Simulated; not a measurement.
# Cu8Cd2Ho2, PBE: a self-consistent calculation at fixed positions

Program: an electronic-structure code (development build), plane waves with its own PAW datasets. The cell is strained, with displaced atoms. It was generated, and needn't be a real material.

## Input

Lengths are in Å, energies in eV and positions fractional. Keys for the starting density, mixing and convergence are left out.

```yaml
crystal:
  lattice:
    - [-3.691674, -0.013001, 3.691149]
    - [3.684094, 0.02381, 3.683569]
    - [0.036811, 7.375437, 0.010809]
  atoms:
    - { symbol: Cu, position: [0.973773, 0.770043, 0.3601] }
    - { symbol: Cu, position: [0.50268, 0.220622, 0.884253] }
    - { symbol: Cu, position: [0.218276, 0.971049, 0.628507] }
    - { symbol: Cu, position: [0.771167, 0.515657, 0.130323] }
    - { symbol: Cu, position: [0.238669, 0.528503, 0.135493] }
    - { symbol: Cu, position: [0.740307, 0.01371, 0.612431] }
    - { symbol: Cu, position: [0.935023, 0.254737, 0.364281] }
    - { symbol: Cu, position: [0.555774, 0.734582, 0.85281] }
    - { symbol: Cd, position: [0.983203, 0.042765, 0.020261] }
    - { symbol: Cd, position: [0.489044, 0.528631, 0.478266] }
    - { symbol: Ho, position: [0.992999, 0.546592, 0.748439] }
    - { symbol: Ho, position: [0.512634, 0.98559, 0.300398] }
kpoints:
  mp_grid: { grid: [4, 4, 3], shift: [0.5, 0.0, 0.0] }
magnetization:
  spin_polarized: false
scf:
  occupations: { method: fermi_dirac }
  lower_state_search: "off"
hamiltonian:
  pseudopotentials: { kind: paw }
  xc: pbe
basis:
  ecutwfc: 420
```

## Result

- Free energy: -92144.8495 eV per cell, -7678.7375 eV per atom (its zero depends on the PAW datasets)
- Energy extrapolated to zero smearing: -92144.1027 eV per cell
- Valence electrons: 234
- k-points at the start of the run: 24
- Spin: not polarised

Electrons near each atom are the smooth valence density's integral over a sphere (radii in Å: Cu 1.40, Cd 1.40, Ho 1.40). The spheres may overlap, only waves up to 11 Å⁻¹ are summed, and the values aren't ionic charges.

| Atom | Electrons |
|---|---|
| Cu 1 | 18.72 |
| Cu 2 | 18.37 |
| Cu 3 | 18.53 |
| Cu 4 | 18.66 |
| Cu 5 | 18.44 |
| Cu 6 | 18.69 |
| Cu 7 | 18.65 |
| Cu 8 | 18.55 |
| Cd 9 | 18.75 |
| Cd 10 | 18.82 |
| Ho 11 | 19.04 |
| Ho 12 | 19.15 |

Long-wave Fourier components of the smooth valence density, as its integral over the cell times exp(-iG·r), in electrons:

| h k l | d, Å | Re | Im |
|---|---|---|---|
| 0 0 1 | 7.375 | -7.17 | -7.02 |
| 1 0 0 | 5.220 | 5.25 | 18.9 |
| 0 1 0 | 5.210 | 3.52 | 11.7 |
| 0 1 1 | 4.274 | -22.6 | 7.57 |
| 1 0 -1 | 4.271 | -7.78 | 14.8 |
| 1 0 1 | 4.251 | -0.87 | -17.0 |
| 0 1 -1 | 4.237 | -15.6 | -22.4 |
| 1 -1 0 | 3.688 | -5.77 | 4.10 |
| 0 0 2 | 3.688 | -7.33 | 8.35 |
| 1 1 0 | 3.687 | 2.86 | 2.34 |
| 1 -1 -1 | 3.312 | -1.73 | -6.33 |
| 1 1 1 | 3.302 | -8.94 | -7.62 |
| 1 1 -1 | 3.294 | -7.99 | 6.11 |
| 1 -1 1 | 3.285 | 13.5 | -0.24 |

This state isn't known to be the ground state.
